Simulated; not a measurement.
# LaSiAl2Os2, ωPBEh: a self-consistent calculation at fixed positions

Program: an electronic-structure code (development build), plane waves with its own PAW datasets. The cell is a known structure type with other elements put in, at an estimated volume. It was generated, and needn't be a real material.

## Input

Lengths are in Å, energies in eV and positions fractional. Keys for the starting density, mixing and convergence are left out.

```yaml
crystal:
  lattice:
    - [4.342064, 0.0, 0.0]
    - [0.0, 4.342064, 0.0]
    - [0.0, 0.0, 5.838196]
  atoms:
    - { symbol: La, position: [0.0, 0.0, 0.5] }
    - { symbol: Si, position: [0.0, 0.0, 0.0] }
    - { symbol: Al, position: [0.5, 0.5, 0.2537] }
    - { symbol: Al, position: [0.5, 0.5, 0.7463] }
    - { symbol: Os, position: [0.0, 0.5, 0.0] }
    - { symbol: Os, position: [0.5, 0.0, 0.0] }
kpoints:
  mp_grid: { grid: [3, 3, 2], shift: [0, 0, 0] }
magnetization:
  spin_polarized: false
scf:
  occupations: { method: fermi_dirac }
hamiltonian:
  pseudopotentials: { kind: paw }
  xc: wpbeh
basis:
  ecutwfc: 420
```

## Result

The hybrid ran on the mesh above. Its free energy and density were then corrected to a 4×4×3 mesh, by adding the change that a PBE run showed between the two meshes.

- Free energy: -30716.1719 eV per cell, -5119.3620 eV per atom (its zero depends on the PAW datasets)
- Valence electrons: 53
- k-points at the start of the run: 6
- Spin: not polarised

Electrons near each atom are the smooth valence density's integral over a sphere (radii in Å: La 1.40, Si 1.40, Al 1.40, Os 1.40). The spheres may overlap, only waves up to 11 Å⁻¹ are summed, and the values aren't ionic charges.

| Atom | Electrons |
|---|---|
| La 1 | 8.16 |
| Si 2 | 5.15 |
| Al 3 | 2.26 |
| Al 4 | 2.26 |
| Os 5 | 15.29 |
| Os 6 | 15.29 |

Long-wave Fourier components of the smooth valence density, as its integral over the cell times exp(-iG·r), in electrons:

| h k l | d, Å | Re | Im |
|---|---|---|---|
| 0 0 1 | 5.838 | 22.0 | 0.00 |
| 0 1 0 | 4.342 | 5.86 | 0.00 |
| 1 0 0 | 4.342 | 5.86 | 0.00 |
| 0 1 1 | 3.484 | -3.36 | 0.00 |
| 0 1 -1 | 3.484 | -3.36 | 0.00 |
| 1 0 1 | 3.484 | -3.36 | 0.00 |
| 1 0 -1 | 3.484 | -3.36 | 0.00 |
| 1 1 0 | 3.070 | -12.5 | 0.00 |
| 1 -1 0 | 3.070 | -12.5 | 0.00 |
| 0 0 2 | 2.919 | 21.3 | 0.00 |
| 1 1 1 | 2.717 | -18.7 | 0.00 |
| 1 1 -1 | 2.717 | -18.7 | 0.00 |
| 1 -1 1 | 2.717 | -18.7 | 0.00 |
| 1 -1 -1 | 2.717 | -18.7 | 0.00 |

This state isn't known to be the ground state.
